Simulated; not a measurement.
# Se8Ho4Cu2K2, r2SCAN: a self-consistent calculation at fixed positions

Program: an electronic-structure code (development build), plane waves with its own PAW datasets. The cell matches entry 1532426 of the Crystallography Open Database, at 1.012 times its volume per atom.

## Input

Lengths are in Å, energies in eV and positions fractional. Keys for the starting density, mixing and convergence are left out.

```yaml
crystal:
  lattice:
    - [2.05338322, 6.94284513, 0.0]
    - [2.05338322, -6.94284513, 0.0]
    - [0.0, 0.0, -14.29235052]
  atoms:
    - { symbol: Se, position: [0.4365, 0.5635, 0.75] }
    - { symbol: Se, position: [0.5635, 0.4365, 0.25] }
    - { symbol: Se, position: [0.0, 0.0, 0.0] }
    - { symbol: Se, position: [0.0, 0.0, 0.5] }
    - { symbol: Se, position: [0.734, 0.266, 0.8887] }
    - { symbol: Se, position: [0.266, 0.734, 0.3887] }
    - { symbol: Se, position: [0.266, 0.734, 0.1113] }
    - { symbol: Se, position: [0.734, 0.266, 0.6113] }
    - { symbol: Ho, position: [0.63424, 0.36576, 0.06436] }
    - { symbol: Ho, position: [0.36576, 0.63424, 0.56436] }
    - { symbol: Ho, position: [0.36576, 0.63424, 0.93564] }
    - { symbol: Ho, position: [0.63424, 0.36576, 0.43564] }
    - { symbol: Cu, position: [0.8397, 0.1603, 0.75] }
    - { symbol: Cu, position: [0.1603, 0.8397, 0.25] }
    - { symbol: K, position: [0.1129, 0.8871, 0.75] }
    - { symbol: K, position: [0.8871, 0.1129, 0.25] }
kpoints:
  mp_grid: { grid: [5, 5, 2], shift: [0.0, 0.0, 0.0] }
magnetization:
  spin_polarized: false
scf:
  occupations: { method: gaussian, width: 0.0775 }
hamiltonian:
  pseudopotentials: { kind: paw }
  xc: r2scan
basis:
  ecutwfc: 500
```

## Result

- Free energy: -105509.8986 eV per cell, -6594.3687 eV per atom (its zero depends on the PAW datasets)
- Energy extrapolated to zero smearing: -105509.7290 eV per cell
- Valence electrons: 268
- k-points at the start of the run: 26 (the crystal's symmetry wasn't imposed)
- Spin: not polarised

Electrons near each atom are the smooth valence density's integral over a sphere (radii in Å: Se 1.40, Ho 1.40, Cu 1.40, K 1.40). The spheres may overlap, only waves up to 11 Å⁻¹ are summed, and the values aren't ionic charges.

| Atom | Electrons |
|---|---|
| Se 1 | 15.17 |
| Se 2 | 15.17 |
| Se 3 | 15.11 |
| Se 4 | 15.11 |
| Se 5 | 15.18 |
| Se 6 | 15.18 |
| Se 7 | 15.17 |
| Se 8 | 15.17 |
| Ho 9 | 18.80 |
| Ho 10 | 18.80 |
| Ho 11 | 18.80 |
| Ho 12 | 18.80 |
| Cu 13 | 18.56 |
| Cu 14 | 18.56 |
| K 15 | 7.86 |
| K 16 | 7.86 |

Long-wave Fourier components of the smooth valence density, as its integral over the cell times exp(-iG·r), in electrons:

| h k l | d, Å | Re | Im |
|---|---|---|---|
| 0 0 2 | 7.146 | 10.9 | -0.01 |
| 1 -1 0 | 6.943 | -29.5 | 0.00 |
| 1 -1 1 | 6.245 | -59.1 | 0.00 |
| 1 -1 -1 | 6.245 | 59.1 | 0.00 |
| 1 -1 2 | 4.980 | 6.05 | 0.01 |
| 1 -1 -2 | 4.980 | 6.05 | -0.01 |
| 1 0 0 | 3.938 | -18.2 | 0.00 |
| 0 1 0 | 3.938 | -18.2 | 0.00 |
| 1 -1 3 | 3.928 | -14.7 | 0.01 |
| 1 -1 -3 | 3.928 | 14.7 | 0.01 |
| 1 0 1 | 3.797 | -23.1 | 0.00 |
| 1 0 -1 | 3.797 | 23.1 | 0.00 |
| 0 1 1 | 3.797 | 23.1 | 0.00 |
| 0 1 -1 | 3.797 | -23.1 | 0.00 |

This state isn't known to be the ground state.
